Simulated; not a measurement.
# Mo4Se8Ga, PBE: a self-consistent calculation at fixed positions

Program: an electronic-structure code (development build), plane waves with its own PAW datasets. The cell is a slab in vacuum. It was generated, and needn't be a real material.

## Input

Lengths are in Å, energies in eV and positions fractional. Keys for the starting density, mixing and convergence are left out.

```yaml
crystal:
  lattice:
    - [10.385079, 0.0, 0.0]
    - [0.392212, -7.494501, 0.0]
    - [0.0, 0.0, 15.108141]
  atoms:
    - { symbol: Mo, position: [0.786609, 0.200198, 0.198936] }
    - { symbol: Mo, position: [0.994875, 0.37943, 0.089479] }
    - { symbol: Mo, position: [0.796021, 0.604975, 0.202375] }
    - { symbol: Mo, position: [0.505518, 0.892724, 0.047092] }
    - { symbol: Se, position: [0.032974, 0.658203, 0.193975] }
    - { symbol: Se, position: [0.255492, 0.897091, 0.083022] }
    - { symbol: Se, position: [0.037382, 0.127462, 0.187818] }
    - { symbol: Se, position: [0.766488, 0.389852, 0.071277] }
    - { symbol: Se, position: [0.547421, 0.654603, 0.181083] }
    - { symbol: Se, position: [0.787188, 0.886692, 0.081834] }
    - { symbol: Se, position: [0.541982, 0.120446, 0.187375] }
    - { symbol: Se, position: [0.274397, 0.407717, 0.058813] }
    - { symbol: Ga, position: [0.395778, 0.393869, 0.18369] }
kpoints:
  mp_grid: { grid: [2, 3, 1], shift: [0.0, 0.5, 0.0] }
magnetization:
  spin_polarized: false
scf:
  occupations: { method: fermi_dirac }
  lower_state_search: "off"
hamiltonian:
  pseudopotentials: { kind: paw }
  xc: pbe
basis:
  ecutwfc: 420
```

## Result

- Free energy: -67352.1565 eV per cell, -5180.9351 eV per atom (its zero depends on the PAW datasets)
- Energy extrapolated to zero smearing: -67351.8805 eV per cell
- Valence electrons: 197
- k-points at the start of the run: 4
- Spin: not polarised

Electrons near each atom are the smooth valence density's integral over a sphere (radii in Å: Mo 1.40, Se 1.40, Ga 1.40). The spheres may overlap, only waves up to 11 Å⁻¹ are summed, and the values aren't ionic charges.

| Atom | Electrons |
|---|---|
| Mo 1 | 12.42 |
| Mo 2 | 12.50 |
| Mo 3 | 12.39 |
| Mo 4 | 12.15 |
| Se 5 | 14.88 |
| Se 6 | 14.70 |
| Se 7 | 14.95 |
| Se 8 | 15.24 |
| Se 9 | 14.94 |
| Se 10 | 14.79 |
| Se 11 | 14.94 |
| Se 12 | 14.93 |
| Ga 13 | 11.97 |

Long-wave Fourier components of the smooth valence density, as the integral over the cell of the density times exp(-iG·r), in electrons:

| h k l | d, Å | Re | Im |
|---|---|---|---|
| 0 0 1 | 15.108 | 118 | -135 |
| 1 0 0 | 10.371 | -0.34 | 20.0 |
| 1 0 1 | 8.550 | 17.0 | 2.90 |
| 1 0 -1 | 8.550 | -21.8 | 8.20 |
| 0 0 2 | 7.554 | -19.3 | -131 |
| 0 1 0 | 7.495 | -10.9 | -7.50 |
| 0 1 1 | 6.714 | -11.0 | 7.15 |
| 0 1 -1 | 6.714 | 3.25 | -12.5 |
| 1 1 0 | 6.231 | -10.1 | -8.53 |
| 1 0 2 | 6.106 | 6.91 | -17.2 |
| 1 0 -2 | 6.106 | -16.2 | -14.3 |
| 1 -1 0 | 5.929 | -9.43 | 7.79 |
| 1 1 1 | 5.760 | -12.8 | -7.79 |
| 1 1 -1 | 5.760 | -8.63 | -11.1 |

This state isn't known to be the ground state.
